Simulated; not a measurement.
# AsCrF6, r2SCAN: a self-consistent calculation at fixed positions

Program: an electronic-structure code (development build), plane waves with its own PAW datasets. The cell is a known structure type with other elements put in, at an estimated volume. It was generated, and needn't be a real material.

## Input

Lengths are in Å, energies in eV and positions fractional. Keys for the starting density, mixing and convergence are left out.

```yaml
crystal:
  lattice:
    - [0.0, 5.70256482, 0.0]
    - [5.70256482, 0.0, 0.0]
    - [2.8512819, 2.8512819, -4.3503643]
  atoms:
    - { symbol: As, position: [0.0, 0.0, 0.0] }
    - { symbol: Cr, position: [0.5, 0.5, 0.0] }
    - { symbol: F, position: [0.244, 0.244, 0.0] }
    - { symbol: F, position: [0.244, 0.756, 0.0] }
    - { symbol: F, position: [0.756, 0.756, 0.0] }
    - { symbol: F, position: [0.756, 0.244, 0.0] }
    - { symbol: F, position: [0.216, 0.216, 0.568] }
    - { symbol: F, position: [0.784, 0.784, 0.432] }
kpoints:
  mp_grid: { grid: [4, 4, 4], shift: [0.0, 0.0, 0.5] }
magnetization:
  spin_polarized: false
scf:
  occupations: { method: fermi_dirac, width: 0.0454 }
  lower_state_search: "off"
hamiltonian:
  pseudopotentials: { kind: paw }
  xc: r2scan
basis:
  ecutwfc: 500
```

## Result

- Free energy: -13102.8408 eV per cell, -1637.8551 eV per atom (its zero depends on the PAW datasets)
- Energy extrapolated to zero smearing: -13102.7695 eV per cell
- Valence electrons: 71
- k-points at the start of the run: 11
- Spin: not polarised

Electrons near each atom are the smooth valence density's integral over a sphere (radii in Å: As 1.40, Cr 1.40, F 0.96). The spheres may overlap, only waves up to 11 Å⁻¹ are summed, and the values aren't ionic charges.

| Atom | Electrons |
|---|---|
| As 1 | 14.64 |
| Cr 2 | 12.78 |
| F 3 | 6.72 |
| F 4 | 6.72 |
| F 5 | 6.72 |
| F 6 | 6.72 |
| F 7 | 6.72 |
| F 8 | 6.72 |

Long-wave Fourier components of the smooth valence density, as its integral over the cell times exp(-iG·r), in electrons:

| h k l | d, Å | Re | Im |
|---|---|---|---|
| 0 1 0 | 4.769 | 4.48 | 0.00 |
| 1 0 0 | 4.769 | 4.48 | 0.00 |
| 1 0 1 | 4.769 | 4.48 | 0.00 |
| 0 1 1 | 4.769 | 4.48 | 0.00 |
| 0 0 1 | 4.350 | 36.1 | 0.00 |
| 1 -1 0 | 4.032 | 34.3 | 0.00 |
| 1 1 1 | 4.032 | 34.3 | 0.00 |
| 1 1 0 | 2.957 | 8.87 | 0.00 |
| 1 -1 1 | 2.957 | 8.87 | 0.00 |
| 1 1 2 | 2.957 | 8.87 | 0.00 |
| 1 -1 -1 | 2.957 | 8.87 | 0.00 |
| 0 2 1 | 2.851 | 7.76 | 0.00 |
| 2 0 1 | 2.851 | 7.76 | 0.00 |
| 0 1 2 | 2.585 | -4.71 | 0.00 |

This state isn't known to be the ground state.
